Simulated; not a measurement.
# Hf2Si2, a composed functional: a self-consistent calculation at fixed positions

Program: an electronic-structure code (development build), plane waves with its own PAW datasets. The cell is a known structure type with other elements put in, at an estimated volume. It was generated, and needn't be a real material.

## Input

Lengths are in Å, energies in eV and positions fractional. Keys for the starting density, mixing and convergence are left out.

```yaml
crystal:
  lattice:
    - [3.846144, 0.0, 0.0]
    - [1.923072, -5.066712, 0.0]
    - [0.0, 0.0, -3.829795]
  atoms:
    - { symbol: Hf, position: [0.6456, 0.7088, 0.75] }
    - { symbol: Hf, position: [0.3544, 0.2912, 0.25] }
    - { symbol: Si, position: [0.9224, 0.1552, 0.75] }
    - { symbol: Si, position: [0.0776, 0.8448, 0.25] }
kpoints:
  mp_grid: { grid: [5, 4, 5], shift: [0.0, 0.0, 0.5] }
magnetization:
  spin_polarized: false
scf:
  occupations: { method: gaussian, width: 0.065 }
  lower_state_search: "off"
hamiltonian:
  pseudopotentials: { kind: paw }
  xc: { exchange: { b88: 0.39, pbe: 0.61 }, correlation: pbesol }
basis:
  ecutwfc: 420
```

## Result

- Free energy: -32779.7078 eV per cell, -8194.9269 eV per atom (its zero depends on the PAW datasets)
- Energy extrapolated to zero smearing: -32779.7049 eV per cell
- Valence electrons: 60
- k-points at the start of the run: 33
- Spin: not polarised

Electrons near each atom are the smooth valence density's integral over a sphere (radii in Å: Hf 1.40, Si 1.40). The spheres may overlap, only waves up to 11 Å⁻¹ are summed, and the values aren't ionic charges.

| Atom | Electrons |
|---|---|
| Hf 1 | 23.95 |
| Hf 2 | 23.95 |
| Si 3 | 3.62 |
| Si 4 | 3.62 |

Long-wave Fourier components of the smooth valence density, as the integral over the cell of the density times exp(-iG·r), in electrons:

| h k l | d, Å | Re | Im |
|---|---|---|---|
| 0 1 0 | 5.067 | -8.48 | 0.00 |
| 1 0 0 | 3.596 | -20.6 | 0.00 |
| 1 1 0 | 3.596 | -20.6 | 0.00 |
| 0 1 1 | 3.055 | -32.0 | 0.00 |
| 0 1 -1 | 3.055 | 32.0 | 0.00 |
| 1 0 1 | 2.622 | -25.5 | 0.00 |
| 1 0 -1 | 2.622 | 25.5 | 0.00 |
| 1 1 1 | 2.622 | 25.5 | 0.00 |
| 1 1 -1 | 2.622 | -25.5 | 0.00 |
| 1 2 0 | 2.538 | 28.3 | 0.00 |
| 1 -1 0 | 2.538 | 28.3 | 0.00 |
| 0 2 0 | 2.533 | -27.0 | 0.00 |
| 1 2 1 | 2.116 | 10.3 | 0.00 |
| 1 2 -1 | 2.116 | -10.3 | 0.00 |

This state isn't known to be the ground state.
